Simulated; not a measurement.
# Eu2AgHgSe2F2, PBE: a self-consistent calculation at fixed positions

Program: an electronic-structure code (development build), plane waves with its own PAW datasets. The cell is a crystal's, with a point defect. It was generated, and needn't be a real material.

## Input

Lengths are in Å, energies in eV and positions fractional. Keys for the starting density, mixing and convergence are left out.

```yaml
crystal:
  lattice:
    - [4.232363, 0.048804, -0.022761]
    - [0.048804, 4.136077, -0.055215]
    - [-0.050506, -0.122522, 8.750335]
  atoms:
    - { symbol: Eu, position: [0.280714, 0.301093, 0.35174] }
    - { symbol: Eu, position: [0.805174, 0.817257, 0.664233] }
    - { symbol: Ag, position: [0.745714, 0.24864, 0.998605] }
    - { symbol: Hg, position: [0.248055, 0.710125, 0.979688] }
    - { symbol: Se, position: [0.754914, 0.738952, 0.195475] }
    - { symbol: Se, position: [0.224187, 0.30981, 0.796199] }
    - { symbol: F, position: [0.757724, 0.240342, 0.489293] }
    - { symbol: F, position: [0.23552, 0.737702, 0.517196] }
kpoints:
  mp_grid: { grid: [4, 4, 2], shift: [0.5, 0.0, 0.5] }
magnetization:
  spin_polarized: false
scf:
  occupations: { method: fermi_dirac }
  lower_state_search: "off"
hamiltonian:
  pseudopotentials: { kind: paw }
  xc: pbe
basis:
  ecutwfc: 420
```

## Result

- Free energy: -51485.5326 eV per cell, -6435.6916 eV per atom (its zero depends on the PAW datasets)
- Energy extrapolated to zero smearing: -51484.6543 eV per cell
- Valence electrons: 119
- k-points at the start of the run: 16
- Spin: not polarised

Electrons near each atom are the smooth valence density's integral over a sphere (radii in Å: Eu 1.40, Ag 1.40, Hg 1.40, Se 1.40, F 0.96). The spheres may overlap, only waves up to 11 Å⁻¹ are summed, and the values aren't ionic charges.

| Atom | Electrons |
|---|---|
| Eu 1 | 14.75 |
| Eu 2 | 14.80 |
| Ag 3 | 18.12 |
| Hg 4 | 18.85 |
| Se 5 | 15.10 |
| Se 6 | 15.38 |
| F 7 | 6.72 |
| F 8 | 6.73 |

Long-wave Fourier components of the smooth valence density, as its integral over the cell times exp(-iG·r), in electrons:

| h k l | d, Å | Re | Im |
|---|---|---|---|
| 0 0 1 | 8.748 | 15.3 | 3.93 |
| 0 0 2 | 4.374 | 12.2 | 3.60 |
| 1 0 0 | 4.231 | 5.01 | -0.59 |
| 0 1 0 | 4.134 | -8.22 | 0.23 |
| 1 0 -1 | 3.825 | -8.93 | -5.08 |
| 1 0 1 | 3.793 | 6.81 | 8.59 |
| 0 1 -1 | 3.777 | -7.40 | -1.32 |
| 0 1 1 | 3.699 | -2.79 | 4.42 |
| 1 0 -2 | 3.058 | -33.6 | 3.63 |
| 0 1 -2 | 3.046 | -28.4 | 6.36 |
| 1 0 2 | 3.025 | 28.9 | -4.41 |
| 1 1 0 | 2.992 | -1.37 | 18.0 |
| 0 1 2 | 2.965 | 27.8 | -11.2 |
| 1 -1 0 | 2.923 | 3.61 | 9.49 |

This state isn't known to be the ground state.
